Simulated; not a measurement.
# Pb2Ni2O6, r2SCAN: a self-consistent calculation at fixed positions

Program: an electronic-structure code (development build), plane waves with its own PAW datasets. The cell is a known structure type with other elements put in, at an estimated volume. It was generated, and needn't be a real material.

## Input

Lengths are in Å, energies in eV and positions fractional. Keys for the starting density, mixing and convergence are left out.

```yaml
crystal:
  lattice:
    - [3.92818098, 0.0, 0.0]
    - [0.0, 4.13539239, 0.0]
    - [0.0, 0.0, 7.61084952]
  atoms:
    - { symbol: Pb, position: [0.0, 0.0, 0.0] }
    - { symbol: Pb, position: [0.0, 0.0, 0.5] }
    - { symbol: Ni, position: [0.5, 0.5, 0.25] }
    - { symbol: Ni, position: [0.5, 0.5, 0.75] }
    - { symbol: O, position: [0.5, 0.5, 0.0] }
    - { symbol: O, position: [0.5, 0.5, 0.5] }
    - { symbol: O, position: [0.5, 0.0, 0.25] }
    - { symbol: O, position: [0.5, 0.0, 0.75] }
    - { symbol: O, position: [0.0, 0.5, 0.25] }
    - { symbol: O, position: [0.0, 0.5, 0.75] }
kpoints:
  mp_grid: { grid: [5, 4, 3], shift: [0.5, 0.0, 0.0] }
magnetization:
  spin_polarized: true
scf:
  occupations: { method: fermi_dirac }
hamiltonian:
  pseudopotentials: { kind: paw }
  xc: r2scan
basis:
  ecutwfc: 500
```

## Result

- Free energy: -38936.1600 eV per cell, -3893.6160 eV per atom (its zero depends on the PAW datasets)
- Energy extrapolated to zero smearing: -38936.0374 eV per cell
- Valence electrons: 100
- k-points at the start of the run: 18
- Spin: collinear
- Total spin moment of the cell: about 3.2 μB

Electrons near each atom are the smooth valence density's integral over a sphere (radii in Å: Pb 1.40, Ni 1.38, O 0.95). The spheres may overlap, only waves up to 11 Å⁻¹ are summed, and the values aren't ionic charges. The spin moments are the program's own, from other spheres that don't overlap.

| Atom | Electrons | Spin moment, μB |
|---|---|---|
| Pb 1 | 11.64 | 0.04 |
| Pb 2 | 11.64 | 0.04 |
| Ni 3 | 18.06 | 1.12 |
| Ni 4 | 18.06 | 1.12 |
| O 5 | 5.60 | 0.21 |
| O 6 | 5.60 | 0.21 |
| O 7 | 5.55 | 0.03 |
| O 8 | 5.55 | 0.03 |
| O 9 | 5.58 | 0.11 |
| O 10 | 5.58 | 0.11 |

Long-wave Fourier components of the smooth valence density, as the integral over the cell of the density times exp(-iG·r), in electrons:

| h k l | d, Å | Re | Im |
|---|---|---|---|
| 0 1 0 | 4.135 | -21.3 | 0.00 |
| 1 0 0 | 3.928 | -21.2 | 0.00 |
| 0 0 2 | 3.805 | -21.2 | 0.00 |
| 1 1 0 | 2.848 | 31.4 | 0.00 |
| 1 -1 0 | 2.848 | 31.4 | 0.00 |
| 0 1 2 | 2.800 | 31.1 | 0.00 |
| 0 1 -2 | 2.800 | 31.1 | 0.00 |
| 1 0 2 | 2.733 | 30.5 | 0.00 |
| 1 0 -2 | 2.733 | 30.5 | 0.00 |
| 1 1 2 | 2.280 | 8.87 | 0.00 |
| 1 1 -2 | 2.280 | 8.87 | 0.00 |
| 1 -1 2 | 2.280 | 8.87 | 0.00 |
| 1 -1 -2 | 2.280 | 8.87 | 0.00 |
| 0 2 0 | 2.068 | 49.3 | 0.00 |

This state isn't known to be the ground state.
